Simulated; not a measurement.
# Rb2F6BRe, PBE: a self-consistent calculation at fixed positions

Program: an electronic-structure code (development build), plane waves with its own PAW datasets. The cell is a crystal's, with a point defect. It was generated, and needn't be a real material.

## Input

Lengths are in Å, energies in eV and positions fractional. Keys for the starting density, mixing and convergence are left out.

```yaml
crystal:
  lattice:
    - [5.705837, -0.006239, 0.016864]
    - [-2.858322, 4.988048, -0.009009]
    - [0.013879, -0.000548, 4.693682]
  atoms:
    - { symbol: Rb, position: [0.315574, 0.666953, 0.706898] }
    - { symbol: Rb, position: [0.656817, 0.332569, 0.32802] }
    - { symbol: F, position: [0.135874, 0.856513, 0.201757] }
    - { symbol: F, position: [0.145569, 0.283729, 0.212039] }
    - { symbol: F, position: [0.709242, 0.8904, 0.23551] }
    - { symbol: F, position: [0.864199, 0.138098, 0.77903] }
    - { symbol: F, position: [0.296853, 0.145889, 0.816932] }
    - { symbol: F, position: [0.850316, 0.730536, 0.795279] }
    - { symbol: B, position: [0.028345, 0.99877, 0.012184] }
    - { symbol: Re, position: [0.028785, 0.10757, 0.524933] }
kpoints:
  mp_grid: { grid: [4, 4, 4], shift: [0.0, 0.0, 0.0] }
magnetization:
  spin_polarized: false
scf:
  occupations: { method: fermi_dirac }
  lower_state_search: "off"
hamiltonian:
  pseudopotentials: { kind: paw }
  xc: pbe
basis:
  ecutwfc: 420
```

## Result

- Free energy: -22399.2864 eV per cell, -2239.9286 eV per atom (its zero depends on the PAW datasets)
- Energy extrapolated to zero smearing: -22399.2647 eV per cell
- Valence electrons: 78
- k-points at the start of the run: 36
- Spin: not polarised

Electrons near each atom are the smooth valence density's integral over a sphere (radii in Å: Rb 1.40, F 0.96, B 1.15, Re 1.40). The spheres may overlap, only waves up to 11 Å⁻¹ are summed, and the values aren't ionic charges.

| Atom | Electrons |
|---|---|
| Rb 1 | 7.57 |
| Rb 2 | 7.54 |
| F 3 | 6.78 |
| F 4 | 6.97 |
| F 5 | 6.72 |
| F 6 | 7.17 |
| F 7 | 6.82 |
| F 8 | 6.73 |
| B 9 | 3.59 |
| Re 10 | 16.15 |

Long-wave Fourier components of the smooth valence density, as its integral over the cell times exp(-iG·r), in electrons:

| h k l | d, Å | Re | Im |
|---|---|---|---|
| 0 1 0 | 4.985 | 19.5 | -8.10 |
| 1 -1 0 | 4.957 | 18.7 | 5.86 |
| 1 0 0 | 4.947 | 20.0 | -2.83 |
| 0 0 1 | 4.694 | -4.89 | 1.72 |
| 0 1 -1 | 3.418 | 0.39 | 5.90 |
| 1 -1 1 | 3.417 | -3.73 | -4.29 |
| 0 1 1 | 3.417 | -2.33 | 6.42 |
| 1 0 1 | 3.414 | -1.89 | 0.61 |
| 1 -1 -1 | 3.399 | -0.23 | -7.45 |
| 1 0 -1 | 3.397 | -4.89 | -2.91 |
| 1 -2 0 | 2.874 | 3.88 | 9.20 |
| 1 1 0 | 2.869 | 5.68 | -3.69 |
| 2 -1 0 | 2.853 | 7.23 | 3.55 |
| 0 2 0 | 2.493 | -12.5 | -5.38 |

This state isn't known to be the ground state.
